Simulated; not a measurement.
# P2O8Ga2, r2SCAN: a self-consistent calculation at fixed positions

Program: an electronic-structure code (development build), plane waves with its own PAW datasets. The cell is a slab in vacuum. It was generated, and needn't be a real material.

## Input

Lengths are in Å, energies in eV and positions fractional. Keys for the starting density, mixing and convergence are left out.

```yaml
crystal:
  lattice:
    - [4.276248, 0.0, 0.0]
    - [0.006516, 4.267317, 0.0]
    - [0.0, 0.0, 20.45041272]
  atoms:
    - { symbol: P, position: [0.499927, 0.260124, 0.43825037] }
    - { symbol: P, position: [0.014381, 0.249806, 0.56135196] }
    - { symbol: O, position: [0.335794, 0.9857, 0.46266794] }
    - { symbol: O, position: [0.753637, 0.433154, 0.58436047] }
    - { symbol: O, position: [0.671195, 0.50754, 0.46401908] }
    - { symbol: O, position: [0.246815, 0.073185, 0.58026008] }
    - { symbol: O, position: [0.183814, 0.504692, 0.53694379] }
    - { symbol: O, position: [0.73854, 0.071813, 0.41563953] }
    - { symbol: O, position: [0.829283, 0.005803, 0.53731249] }
    - { symbol: O, position: [0.244421, 0.441822, 0.41806156] }
    - { symbol: Ga, position: [0.006049, 0.763554, 0.43969779] }
    - { symbol: Ga, position: [0.506219, 0.748933, 0.56347339] }
kpoints:
  mp_grid: { grid: [4, 4, 1], shift: [0.0, 0.5, 0.0] }
magnetization:
  spin_polarized: false
scf:
  occupations: { method: fermi_dirac, width: 0.0699 }
  lower_state_search: "off"
hamiltonian:
  pseudopotentials: { kind: paw }
  xc: r2scan
efield:
  axis: 3
  dipole_correction: true
basis:
  ecutwfc: 500
```

## Result

- Free energy: -13639.3567 eV per cell, -1136.6131 eV per atom (its zero depends on the PAW datasets)
- Energy extrapolated to zero smearing: -13639.3567 eV per cell
- Valence electrons: 84
- k-points at the start of the run: 8
- Spin: not polarised

Electrons near each atom are the smooth valence density's integral over a sphere (radii in Å: P 1.39, O 0.95, Ga 1.40). The spheres may overlap, only waves up to 11 Å⁻¹ are summed, and the values aren't ionic charges.

| Atom | Electrons |
|---|---|
| P 1 | 12.98 |
| P 2 | 13.51 |
| O 3 | 6.21 |
| O 4 | 6.17 |
| O 5 | 6.24 |
| O 6 | 6.34 |
| O 7 | 6.25 |
| O 8 | 6.23 |
| O 9 | 6.24 |
| O 10 | 6.22 |
| Ga 11 | 13.65 |
| Ga 12 | 13.57 |

Long-wave Fourier components of the smooth valence density, as its integral over the cell times exp(-iG·r), in electrons:

| h k l | d, Å | Re | Im |
|---|---|---|---|
| 0 0 1 | 20.450 | -76.7 | 0.19 |
| 0 0 2 | 10.225 | 57.1 | -0.32 |
| 0 0 3 | 6.817 | -30.3 | 0.34 |
| 0 0 4 | 5.113 | 3.02 | -0.21 |
| 1 0 0 | 4.276 | -0.52 | -0.28 |
| 0 1 0 | 4.267 | 0.34 | 7.13 |
| 1 0 1 | 4.186 | 0.17 | -2.94 |
| 1 0 -1 | 4.186 | 0.69 | 3.68 |
| 0 1 1 | 4.177 | -0.25 | -7.65 |
| 0 1 -1 | 4.177 | -0.46 | -6.74 |
| 0 0 5 | 4.090 | 18.9 | -0.05 |
| 1 0 2 | 3.945 | 0.23 | 5.39 |
| 1 0 -2 | 3.945 | -0.62 | -6.55 |
| 0 1 2 | 3.938 | 0.10 | 7.89 |

This state isn't known to be the ground state.
